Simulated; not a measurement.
# Zr2Fe2Cl12, revPBE: a self-consistent calculation at fixed positions

Program: an electronic-structure code (development build), plane waves with its own PAW datasets. The cell is strained, with displaced atoms. It was generated, and needn't be a real material.

## Input

Lengths are in Å, energies in eV and positions fractional. Keys for the starting density, mixing and convergence are left out.

```yaml
crystal:
  lattice:
    - [3.052775, 5.28755, -3.0e-06]
    - [-3.052732, 5.287525, 2.4e-05]
    - [-5.1e-05, 2.3e-05, 11.453141]
  atoms:
    - { symbol: Zr, position: [0.680702, 0.641351, 0.741433] }
    - { symbol: Zr, position: [0.300296, 0.365247, 0.243075] }
    - { symbol: Fe, position: [0.968344, 0.028179, 0.736256] }
    - { symbol: Fe, position: [0.051627, 0.970204, 0.218022] }
    - { symbol: Cl, position: [0.31438, 0.021001, 0.630495] }
    - { symbol: Cl, position: [0.643168, 0.318348, 0.626869] }
    - { symbol: Cl, position: [0.935199, 0.727376, 0.64493] }
    - { symbol: Cl, position: [0.696136, 0.946901, 0.860358] }
    - { symbol: Cl, position: [0.003068, 0.336554, 0.890721] }
    - { symbol: Cl, position: [0.330755, 0.750617, 0.876042] }
    - { symbol: Cl, position: [0.685967, 0.993888, 0.369524] }
    - { symbol: Cl, position: [0.335853, 0.7021, 0.345472] }
    - { symbol: Cl, position: [0.078703, 0.252564, 0.384147] }
    - { symbol: Cl, position: [0.33852, 0.968477, 0.124442] }
    - { symbol: Cl, position: [0.019046, 0.707884, 0.129319] }
    - { symbol: Cl, position: [0.667931, 0.339375, 0.135362] }
kpoints:
  mp_grid: { grid: [4, 4, 2], shift: [0.0, 0.0, 0.0] }
magnetization:
  spin_polarized: false
scf:
  occupations: { method: fermi_dirac }
  lower_state_search: "off"
hamiltonian:
  pseudopotentials: { kind: paw }
  xc: revpbe
basis:
  ecutwfc: 420
```

## Result

- Free energy: -30347.5209 eV per cell, -1896.7201 eV per atom (its zero depends on the PAW datasets)
- Energy extrapolated to zero smearing: -30347.4693 eV per cell
- Valence electrons: 140
- k-points at the start of the run: 20
- Spin: not polarised

Electrons near each atom are the smooth valence density's integral over a sphere (radii in Å: Zr 1.40, Fe 1.40, Cl 1.28). The spheres may overlap, only waves up to 11 Å⁻¹ are summed, and the values aren't ionic charges.

| Atom | Electrons |
|---|---|
| Zr 1 | 10.28 |
| Zr 2 | 10.00 |
| Fe 3 | 15.61 |
| Fe 4 | 16.30 |
| Cl 5 | 6.24 |
| Cl 6 | 6.30 |
| Cl 7 | 6.48 |
| Cl 8 | 6.32 |
| Cl 9 | 6.19 |
| Cl 10 | 6.26 |
| Cl 11 | 6.19 |
| Cl 12 | 6.31 |
| Cl 13 | 6.25 |
| Cl 14 | 6.38 |
| Cl 15 | 6.53 |
| Cl 16 | 6.25 |

Long-wave Fourier components of the smooth valence density, as its integral over the cell times exp(-iG·r), in electrons:

| h k l | d, Å | Re | Im |
|---|---|---|---|
| 0 0 1 | 11.453 | 2.94 | -0.14 |
| 0 0 2 | 5.727 | -50.6 | -9.99 |
| 1 0 0 | 5.287 | 20.5 | -3.14 |
| 1 1 0 | 5.287 | 20.6 | -4.89 |
| 0 1 0 | 5.287 | 25.8 | 4.42 |
| 1 0 -1 | 4.801 | 29.2 | -3.10 |
| 1 1 1 | 4.801 | 15.6 | -5.87 |
| 0 1 1 | 4.801 | -9.42 | 5.59 |
| 1 0 1 | 4.801 | -23.6 | -1.76 |
| 1 1 -1 | 4.801 | -10.0 | 1.61 |
| 0 1 -1 | 4.801 | 7.73 | 3.14 |
| 1 0 -2 | 3.885 | -17.2 | 5.67 |
| 1 1 2 | 3.885 | -15.4 | -11.2 |
| 0 1 2 | 3.885 | -15.4 | -8.06 |

This state isn't known to be the ground state.
